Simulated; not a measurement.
# Nb3Pt3, a composed functional: a self-consistent calculation at fixed positions

Program: an electronic-structure code (development build), plane waves with its own PAW datasets. The cell is a known structure type with other elements put in, at an estimated volume. It was generated, and needn't be a real material.

## Input

Lengths are in Å, energies in eV and positions fractional. Keys for the starting density, mixing and convergence are left out.

```yaml
crystal:
  lattice:
    - [4.623005, 0.0, 0.0]
    - [0.0, 4.623005, 0.0]
    - [0.0, 0.0, 4.623005]
  atoms:
    - { symbol: Nb, position: [0.5, 0.5, 0.0] }
    - { symbol: Nb, position: [0.0, 0.5, 0.5] }
    - { symbol: Nb, position: [0.5, 0.0, 0.5] }
    - { symbol: Pt, position: [0.5, 0.0, 0.0] }
    - { symbol: Pt, position: [0.0, 0.5, 0.0] }
    - { symbol: Pt, position: [0.0, 0.0, 0.5] }
kpoints:
  mp_grid: { grid: [2, 2, 2], shift: [0, 0, 0] }
magnetization:
  spin_polarized: false
scf:
  occupations: { method: fermi_dirac }
hamiltonian:
  pseudopotentials: { kind: paw }
  xc:
    exchange: pbe
    correlation: pbe
    exx: { coeff: 0.451, omega: 0.167 }
basis:
  ecutwfc: 420
```

## Result

The hybrid ran on the mesh above. Its free energy and density were then corrected to a 4×4×4 mesh, by adding the change that a PBE run showed between the two meshes.

- Free energy: -51239.4658 eV per cell, -8539.9110 eV per atom (its zero depends on the PAW datasets)
- Valence electrons: 93
- k-points at the start of the run: 4
- Spin: not polarised

Electrons near each atom are the smooth valence density's integral over a sphere (radii in Å: Nb 1.40, Pt 1.40). The spheres may overlap, only waves up to 11 Å⁻¹ are summed, and the values aren't ionic charges.

| Atom | Electrons |
|---|---|
| Nb 1 | 12.17 |
| Nb 2 | 12.17 |
| Nb 3 | 12.17 |
| Pt 4 | 17.96 |
| Pt 5 | 17.96 |
| Pt 6 | 17.96 |

Long-wave Fourier components of the smooth valence density, as the integral over the cell of the density times exp(-iG·r), in electrons:

| h k l | d, Å | Re | Im |
|---|---|---|---|
| 0 0 1 | 4.623 | 5.00 | 0.00 |
| 0 1 0 | 4.623 | 5.00 | 0.00 |
| 1 0 0 | 4.623 | 5.00 | 0.00 |
| 0 1 1 | 3.269 | -19.0 | 0.00 |
| 0 1 -1 | 3.269 | -19.0 | 0.00 |
| 1 0 1 | 3.269 | -19.0 | 0.00 |
| 1 0 -1 | 3.269 | -19.0 | 0.00 |
| 1 1 0 | 3.269 | -19.0 | 0.00 |
| 1 -1 0 | 3.269 | -19.0 | 0.00 |
| 1 1 1 | 2.669 | -11.5 | 0.00 |
| 1 1 -1 | 2.669 | -11.5 | 0.00 |
| 1 -1 1 | 2.669 | -11.5 | 0.00 |
| 1 -1 -1 | 2.669 | -11.5 | 0.00 |
| 0 0 2 | 2.312 | 38.3 | 0.00 |

This state isn't known to be the ground state.
